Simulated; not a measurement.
# VBr2, PBE: a self-consistent calculation at fixed positions

Program: an electronic-structure code (development build), plane waves with its own PAW datasets. The cell is a known structure type with other elements put in, then strained and with its atoms displaced. It was generated, and needn't be a real material.

## Input

Lengths are in Å, energies in eV and positions fractional. Keys for the starting density, mixing and convergence are left out.

```yaml
crystal:
  lattice:
    - [1.836608, 3.233207, 0.022372]
    - [-1.814713, 3.220566, -0.008976]
    - [0.050767, 0.012525, 6.055599]
  atoms:
    - { symbol: V, position: [0.062778, 0.970834, 0.975869] }
    - { symbol: Br, position: [0.315534, 0.3711, 0.238681] }
    - { symbol: Br, position: [0.618226, 0.691982, 0.771887] }
kpoints:
  mp_grid: { grid: [6, 6, 3], shift: [0.0, 0.0, 0.5] }
magnetization:
  spin_polarized: false
scf:
  occupations: { method: fermi_dirac }
  lower_state_search: "off"
hamiltonian:
  pseudopotentials: { kind: paw }
  xc: pbe
basis:
  ecutwfc: 420
```

## Result

- Free energy: -8479.3548 eV per cell, -2826.4516 eV per atom (its zero depends on the PAW datasets)
- Energy extrapolated to zero smearing: -8479.2576 eV per cell
- Valence electrons: 27
- k-points at the start of the run: 56
- Spin: not polarised

Electrons near each atom are the smooth valence density's integral over a sphere (radii in Å: V 1.40, Br 1.40). The spheres may overlap, only waves up to 11 Å⁻¹ are summed, and the values aren't ionic charges.

| Atom | Electrons |
|---|---|
| V 1 | 12.34 |
| Br 2 | 6.14 |
| Br 3 | 6.36 |

Long-wave Fourier components of the smooth valence density, as the integral over the cell of the density times exp(-iG·r), in electrons:

| h k l | d, Å | Re | Im |
|---|---|---|---|
| 0 0 1 | 6.055 | 12.4 | 1.65 |
| 1 1 0 | 3.227 | 6.16 | -1.88 |
| 1 0 0 | 3.187 | 4.44 | -4.17 |
| 0 1 0 | 3.168 | 5.26 | 2.27 |
| 0 0 2 | 3.027 | 2.38 | 2.93 |
| 1 1 1 | 2.853 | 12.6 | -0.58 |
| 1 1 -1 | 2.843 | 2.58 | -3.13 |
| 1 0 1 | 2.840 | 3.41 | -2.78 |
| 0 1 -1 | 2.822 | 11.9 | -0.38 |
| 1 0 -1 | 2.801 | 10.3 | -3.33 |
| 0 1 1 | 2.793 | 3.16 | 3.70 |
| 1 0 2 | 2.214 | 7.40 | -0.49 |
| 1 1 2 | 2.212 | 7.84 | 0.53 |
| 1 1 -2 | 2.203 | 5.93 | -3.15 |

This state isn't known to be the ground state.
